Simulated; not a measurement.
# O4IPrBi2, PBE: a self-consistent calculation at fixed positions

Program: an electronic-structure code (development build), plane waves with its own PAW datasets. The cell is strained, with displaced atoms. It was generated, and needn't be a real material.

## Input

Lengths are in Å, energies in eV and positions fractional. Keys for the starting density, mixing and convergence are left out.

```yaml
crystal:
  lattice:
    - [3.963063, -0.053671, 0.01937]
    - [-0.053671, 4.01776, 0.015911]
    - [0.046944, 0.03856, 9.654083]
  atoms:
    - { symbol: O, position: [0.495115, 0.008102, 0.848066] }
    - { symbol: O, position: [0.010423, 0.499752, 0.849311] }
    - { symbol: O, position: [0.500199, 0.004103, 0.150921] }
    - { symbol: O, position: [0.000616, 0.493316, 0.149679] }
    - { symbol: I, position: [0.999743, 0.01054, 0.498346] }
    - { symbol: Pr, position: [0.001896, 0.001349, 0.000658] }
    - { symbol: Bi, position: [0.516873, 0.507663, 0.736142] }
    - { symbol: Bi, position: [0.498289, 0.50805, 0.260284] }
kpoints:
  mp_grid: { grid: [5, 5, 2], shift: [0.0, 0.0, 0.5] }
magnetization:
  spin_polarized: true
scf:
  occupations: { method: cold, width: 0.2249 }
hamiltonian:
  pseudopotentials: { kind: paw }
  xc: pbe
basis:
  ecutwfc: 420
```

## Result

- Free energy: -41515.1454 eV per cell, -5189.3932 eV per atom (its zero depends on the PAW datasets)
- Energy extrapolated to zero smearing: -41515.1186 eV per cell
- Valence electrons: 84
- k-points at the start of the run: 25
- Spin: collinear
- Total spin moment of the cell: about 1.9 μB

Electrons near each atom are the smooth valence density's integral over a sphere (radii in Å: O 0.95, I 1.40, Pr 1.40, Bi 1.40). The spheres may overlap, only waves up to 11 Å⁻¹ are summed, and the values aren't ionic charges. The spin moments are the program's own, from other spheres that don't overlap.

| Atom | Electrons | Spin moment, μB |
|---|---|---|
| O 1 | 5.66 | -0.01 |
| O 2 | 5.66 | -0.01 |
| O 3 | 5.67 | -0.01 |
| O 4 | 5.67 | -0.01 |
| I 5 | 15.12 | 0.00 |
| Pr 6 | 10.43 | 1.84 |
| Bi 7 | 12.67 | 0.00 |
| Bi 8 | 12.69 | 0.00 |

Long-wave Fourier components of the smooth valence density, as the integral over the cell of the density times exp(-iG·r), in electrons:

| h k l | d, Å | Re | Im |
|---|---|---|---|
| 0 0 1 | 9.653 | 7.30 | -0.19 |
| 0 0 2 | 4.827 | -6.40 | -0.32 |
| 0 1 0 | 4.017 | 0.38 | -0.54 |
| 1 0 0 | 3.962 | 0.41 | 0.35 |
| 0 1 1 | 3.719 | -3.15 | 0.15 |
| 0 1 -1 | 3.698 | -3.05 | 0.44 |
| 1 0 1 | 3.678 | -3.71 | -0.57 |
| 1 0 -1 | 3.652 | -2.31 | -0.39 |
| 0 0 3 | 3.218 | -18.8 | -0.45 |
| 0 1 2 | 3.100 | 32.1 | -0.83 |
| 1 0 2 | 3.077 | 32.8 | -0.15 |
| 0 1 -2 | 3.075 | 31.9 | -1.85 |
| 1 0 -2 | 3.048 | 31.3 | -1.15 |
| 1 -1 0 | 2.859 | 12.2 | 0.70 |

This state isn't known to be the ground state. An open f shell has many self-consistent states, and a run often ends in a higher one.
